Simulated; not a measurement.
# F8Be6Sr2, PBEsol: a self-consistent calculation at fixed positions

Program: an electronic-structure code (development build), plane waves with its own PAW datasets. The cell is a known structure type with other elements put in, at an estimated volume, with no exact symmetry. It was generated, and needn't be a real material.

## Input

Lengths are in Å, energies in eV and positions fractional. Keys for the starting density, mixing and convergence are left out.

```yaml
crystal:
  lattice:
    - [4.81383276, 0.07789144, -0.02822208]
    - [-2.33946068, 4.05201097, -0.01341582]
    - [-0.05483371, -0.06175618, 9.0595679]
  atoms:
    - { symbol: F, position: [0.660559, 0.324749, 0.249842] }
    - { symbol: F, position: [0.345075, 0.66501, 0.75942] }
    - { symbol: Be, position: [0.014373, 0.99116, 0.001909] }
    - { symbol: Be, position: [0.001066, 0.999501, 0.486538] }
    - { symbol: F, position: [0.66983, 0.007542, 0.005736] }
    - { symbol: F, position: [0.342626, 0.31114, 0.497977] }
    - { symbol: F, position: [0.973307, 0.666059, 0.999423] }
    - { symbol: F, position: [0.664152, 0.033484, 0.501941] }
    - { symbol: F, position: [0.316336, 0.341028, 0.986079] }
    - { symbol: F, position: [0.003592, 0.657449, 0.50004] }
    - { symbol: Sr, position: [0.318498, 0.631925, 0.253742] }
    - { symbol: Sr, position: [0.672701, 0.331898, 0.744381] }
    - { symbol: Be, position: [0.305241, 0.646817, 0.574466] }
    - { symbol: Be, position: [0.321496, 0.644312, 0.920965] }
    - { symbol: Be, position: [0.675192, 0.331182, 0.072832] }
    - { symbol: Be, position: [0.681971, 0.307911, 0.434242] }
kpoints:
  mp_grid: { grid: [4, 5, 2], shift: [0.0, 0.5, 0.0] }
magnetization:
  spin_polarized: false
scf:
  occupations: { method: fermi_dirac }
  lower_state_search: "off"
hamiltonian:
  pseudopotentials: { kind: paw }
  xc: pbesol
basis:
  ecutwfc: 420
```

## Result

- Free energy: -13927.4790 eV per cell, -870.4674 eV per atom (its zero depends on the PAW datasets)
- Energy extrapolated to zero smearing: -13927.4033 eV per cell
- Valence electrons: 88
- k-points at the start of the run: 22
- Spin: not polarised

Electrons near each atom are the smooth valence density's integral over a sphere (radii in Å: F 0.96, Be 1.31, Sr 1.40). The spheres may overlap, only waves up to 11 Å⁻¹ are summed, and the values aren't ionic charges.

| Atom | Electrons |
|---|---|
| F 1 | 6.77 |
| F 2 | 6.81 |
| Be 3 | 4.68 |
| Be 4 | 3.71 |
| F 5 | 6.79 |
| F 6 | 6.80 |
| F 7 | 6.85 |
| F 8 | 6.87 |
| F 9 | 6.83 |
| F 10 | 6.83 |
| Sr 11 | 8.18 |
| Sr 12 | 8.19 |
| Be 13 | 3.25 |
| Be 14 | 4.60 |
| Be 15 | 3.81 |
| Be 16 | 5.02 |

Long-wave Fourier components of the smooth valence density, as its integral over the cell times exp(-iG·r), in electrons:

| h k l | d, Å | Re | Im |
|---|---|---|---|
| 0 0 1 | 9.059 | -0.22 | 0.31 |
| 0 0 2 | 4.529 | 15.4 | 1.38 |
| 1 0 0 | 4.207 | -11.3 | 0.57 |
| 1 -1 0 | 4.089 | -12.1 | -0.41 |
| 0 1 0 | 4.089 | -12.5 | -3.15 |
| 1 0 -1 | 3.841 | -0.28 | 0.89 |
| 1 0 1 | 3.791 | 1.89 | -0.36 |
| 0 1 -1 | 3.746 | 1.17 | 2.05 |
| 1 -1 -1 | 3.732 | 3.46 | 2.13 |
| 1 -1 1 | 3.723 | 1.13 | 2.28 |
| 0 1 1 | 3.708 | -2.32 | 2.21 |
| 1 0 -2 | 3.109 | 8.21 | 1.13 |
| 1 0 2 | 3.057 | 13.0 | 0.35 |
| 0 1 -2 | 3.055 | 11.1 | 0.30 |

This state isn't known to be the ground state.
